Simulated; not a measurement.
# Na2Au4, r2SCAN: a self-consistent calculation at fixed positions

Program: an electronic-structure code (development build), plane waves with its own PAW datasets. The cell is strained, with displaced atoms. It was generated, and needn't be a real material.

## Input

Lengths are in Å, energies in eV and positions fractional. Keys for the starting density, mixing and convergence are left out.

```yaml
crystal:
  lattice:
    - [-0.030896, 3.911721, 3.933762]
    - [3.879732, 0.002979, 3.899887]
    - [3.905935, 3.904049, -0.023224]
  atoms:
    - { symbol: Na, position: [0.950023, 0.009678, 0.002808] }
    - { symbol: Na, position: [0.298926, 0.242087, 0.243429] }
    - { symbol: Au, position: [0.633495, 0.614938, 0.606911] }
    - { symbol: Au, position: [0.112231, 0.624035, 0.613975] }
    - { symbol: Au, position: [0.616234, 0.627865, 0.131452] }
    - { symbol: Au, position: [0.650999, 0.116695, 0.595866] }
kpoints:
  mp_grid: { grid: [4, 4, 4], shift: [0.0, 0.0, 0.5] }
magnetization:
  spin_polarized: false
scf:
  occupations: { method: fermi_dirac, width: 0.0679 }
  lower_state_search: "off"
hamiltonian:
  pseudopotentials: { kind: paw }
  xc: r2scan
basis:
  ecutwfc: 500
```

## Result

- Free energy: -55633.3014 eV per cell, -9272.2169 eV per atom (its zero depends on the PAW datasets)
- Energy extrapolated to zero smearing: -55633.2935 eV per cell
- Valence electrons: 94
- k-points at the start of the run: 32
- Spin: not polarised

Electrons near each atom are the smooth valence density's integral over a sphere (radii in Å: Na 1.40, Au 1.40). The spheres may overlap, only waves up to 11 Å⁻¹ are summed, and the values aren't ionic charges.

| Atom | Electrons |
|---|---|
| Na 1 | 8.30 |
| Na 2 | 8.30 |
| Au 3 | 17.96 |
| Au 4 | 17.93 |
| Au 5 | 17.95 |
| Au 6 | 17.95 |

Long-wave Fourier components of the smooth valence density, as its integral over the cell times exp(-iG·r), in electrons:

| h k l | d, Å | Re | Im |
|---|---|---|---|
| 1 0 0 | 4.548 | -13.9 | 19.1 |
| 0 0 1 | 4.536 | -17.7 | 9.14 |
| 1 1 1 | 4.500 | -11.3 | -13.3 |
| 0 1 0 | 4.496 | -13.5 | 13.4 |
| 1 1 0 | 3.928 | 1.02 | 3.56 |
| 0 1 1 | 3.908 | 1.09 | -1.38 |
| 1 0 1 | 3.906 | -1.25 | 3.94 |
| 1 0 -1 | 2.791 | 11.3 | -6.80 |
| 2 1 1 | 2.774 | 11.2 | -3.61 |
| 0 1 -1 | 2.766 | 12.8 | -0.28 |
| 1 -1 0 | 2.764 | 12.1 | 1.15 |
| 1 1 2 | 2.761 | 12.2 | 3.34 |
| 1 2 1 | 2.751 | 12.7 | -1.80 |
| 2 1 0 | 2.378 | 18.1 | 24.4 |

This state isn't known to be the ground state.
